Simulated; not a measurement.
# SO4Cu, PBE with spin-orbit coupling: a self-consistent calculation at fixed positions

Program: an electronic-structure code (development build), plane waves with its own PAW datasets. The cell is a known structure type with other elements put in, at an estimated volume. It was generated, and needn't be a real material.

## Input

Lengths are in Å, energies in eV and positions fractional. Keys for the starting density, mixing and convergence are left out.

```yaml
crystal:
  lattice:
    - [0.0, 3.597139, 3.597139]
    - [3.597139, 0.0, 3.597139]
    - [3.597139, 3.597139, 0.0]
  atoms:
    - { symbol: S, position: [0.0, 0.0, 0.0] }
    - { symbol: O, position: [0.88, 0.88, 0.88] }
    - { symbol: O, position: [0.88, 0.88, 0.36] }
    - { symbol: O, position: [0.36, 0.88, 0.88] }
    - { symbol: O, position: [0.88, 0.36, 0.88] }
    - { symbol: Cu, position: [0.75, 0.75, 0.75], spin: 1, spin_axis: [0.70711, 0.70711, 0.0] }
kpoints:
  mp_grid: { grid: [4, 4, 4], shift: [0.0, 0.0, 0.0] }
magnetization:
  noncollinear: true
  spin_orbit: true
scf:
  occupations: { method: gaussian, width: 0.1413 }
hamiltonian:
  pseudopotentials: { kind: paw_fr }
  xc: pbe
total_charge: 1
basis:
  ecutwfc: 420
```

## Result

- Free energy: -9791.6244 eV per cell, -1631.9374 eV per atom (its zero depends on the PAW datasets)
- Energy extrapolated to zero smearing: -9791.6159 eV per cell
- Valence electrons: 48
- k-points at the start of the run: 26
- Spin: spinor wavefunctions
- Total spin moment of the cell: about (1.4, 1.4, 0.0) μB

Electrons near each atom are the smooth valence density's integral over a sphere (radii in Å: S 1.32, O 0.95, Cu 1.40). The spheres may overlap, only waves up to 11 Å⁻¹ are summed, and the values aren't ionic charges. The spin moments are the program's own, under a smooth weight round each atom that overlaps its neighbours', so an atom can show some of a neighbour's spin and they needn't add up to the total.

| Atom | Electrons | Spin moment (x, y, z), μB |
|---|---|---|
| S 1 | 9.66 | 0.13, 0.13, 0.00 |
| O 2 | 6.03 | 0.26, 0.26, 0.00 |
| O 3 | 6.03 | 0.26, 0.26, 0.00 |
| O 4 | 6.03 | 0.26, 0.26, 0.00 |
| O 5 | 6.03 | 0.26, 0.26, 0.00 |
| Cu 6 | 22.13 | 0.76, 0.76, 0.00 |

Long-wave Fourier components of the smooth valence density, as its integral over the cell times exp(-iG·r), in electrons:

| h k l | d, Å | Re | Im |
|---|---|---|---|
| 1 1 1 | 4.154 | 11.3 | -22.5 |
| 0 0 1 | 4.154 | 11.3 | 22.5 |
| 0 1 0 | 4.154 | 11.3 | 22.5 |
| 1 0 0 | 4.154 | 11.3 | 22.5 |
| 0 1 1 | 3.597 | -11.2 | 0.00 |
| 1 0 1 | 3.597 | -11.2 | 0.00 |
| 1 1 0 | 3.597 | -11.2 | 0.00 |
| 1 1 2 | 2.544 | 14.8 | 0.00 |
| 1 2 1 | 2.544 | 14.8 | 0.00 |
| 1 -1 0 | 2.544 | 14.8 | 0.00 |
| 2 1 1 | 2.544 | 14.8 | 0.00 |
| 0 1 -1 | 2.544 | 14.8 | 0.00 |
| 1 0 -1 | 2.544 | 14.8 | 0.00 |
| 0 2 1 | 2.169 | -3.52 | -7.09 |

This state isn't known to be the ground state.
